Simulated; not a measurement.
# Ca6C2Se6, r2SCAN: a self-consistent calculation at fixed positions

Program: an electronic-structure code (development build), plane waves with its own PAW datasets. The cell is a known structure type with other elements put in, at an estimated volume. It was generated, and needn't be a real material.

## Input

Lengths are in Å, energies in eV and positions fractional. Keys for the starting density, mixing and convergence are left out.

```yaml
crystal:
  lattice:
    - [4.786482, 5.789037, 0.0]
    - [4.786482, -5.789037, 0.0]
    - [0.0, 0.0, -5.665195]
  atoms:
    - { symbol: Ca, position: [0.1079, 0.8921, 0.75] }
    - { symbol: Ca, position: [0.8921, 0.1079, 0.25] }
    - { symbol: Ca, position: [0.1669, 0.4017, 0.75] }
    - { symbol: Ca, position: [0.8331, 0.5983, 0.25] }
    - { symbol: Ca, position: [0.4017, 0.1669, 0.25] }
    - { symbol: Ca, position: [0.5983, 0.8331, 0.75] }
    - { symbol: C, position: [0.6945, 0.3055, 0.75] }
    - { symbol: C, position: [0.3055, 0.6945, 0.25] }
    - { symbol: Se, position: [0.8757, 0.1243, 0.75] }
    - { symbol: Se, position: [0.1243, 0.8757, 0.25] }
    - { symbol: Se, position: [0.8204, 0.5632, 0.75] }
    - { symbol: Se, position: [0.1796, 0.4368, 0.25] }
    - { symbol: Se, position: [0.5632, 0.8204, 0.25] }
    - { symbol: Se, position: [0.4368, 0.1796, 0.75] }
kpoints:
  mp_grid: { grid: [3, 3, 3], shift: [0.0, 0.0, 0.0] }
magnetization:
  spin_polarized: false
scf:
  occupations: { method: fermi_dirac }
  lower_state_search: "off"
hamiltonian:
  pseudopotentials: { kind: paw }
  xc: r2scan
basis:
  ecutwfc: 500
```

## Result

- Free energy: -44310.9480 eV per cell, -3165.0677 eV per atom (its zero depends on the PAW datasets)
- Energy extrapolated to zero smearing: -44310.9087 eV per cell
- Valence electrons: 164
- k-points at the start of the run: 8
- Spin: not polarised

Electrons near each atom are the smooth valence density's integral over a sphere (radii in Å: Ca 1.40, C 1.06, Se 1.40). The spheres may overlap, only waves up to 11 Å⁻¹ are summed, and the values aren't ionic charges.

| Atom | Electrons |
|---|---|
| Ca 1 | 8.55 |
| Ca 2 | 8.55 |
| Ca 3 | 8.51 |
| Ca 4 | 8.51 |
| Ca 5 | 8.51 |
| Ca 6 | 8.51 |
| C 7 | 3.64 |
| C 8 | 3.64 |
| Se 9 | 15.38 |
| Se 10 | 15.38 |
| Se 11 | 15.35 |
| Se 12 | 15.35 |
| Se 13 | 15.35 |
| Se 14 | 15.35 |

Long-wave Fourier components of the smooth valence density, as its integral over the cell times exp(-iG·r), in electrons:

| h k l | d, Å | Re | Im |
|---|---|---|---|
| 0 1 0 | 7.378 | 12.2 | 0.00 |
| 1 0 0 | 7.378 | 12.2 | 0.00 |
| 1 -1 0 | 5.789 | -0.84 | 0.00 |
| 1 1 0 | 4.787 | -19.4 | 0.00 |
| 0 1 1 | 4.493 | 25.1 | 0.00 |
| 0 1 -1 | 4.493 | -25.1 | 0.00 |
| 1 0 1 | 4.493 | -25.1 | 0.00 |
| 1 0 -1 | 4.493 | 25.1 | 0.00 |
| 1 -1 1 | 4.049 | 15.4 | 0.00 |
| 1 -1 -1 | 4.049 | -15.4 | 0.00 |
| 0 2 0 | 3.689 | -1.91 | 0.00 |
| 2 0 0 | 3.689 | -1.91 | 0.00 |
| 1 -2 0 | 3.579 | -1.58 | 0.00 |
| 2 -1 0 | 3.579 | -1.58 | 0.00 |

This state isn't known to be the ground state.
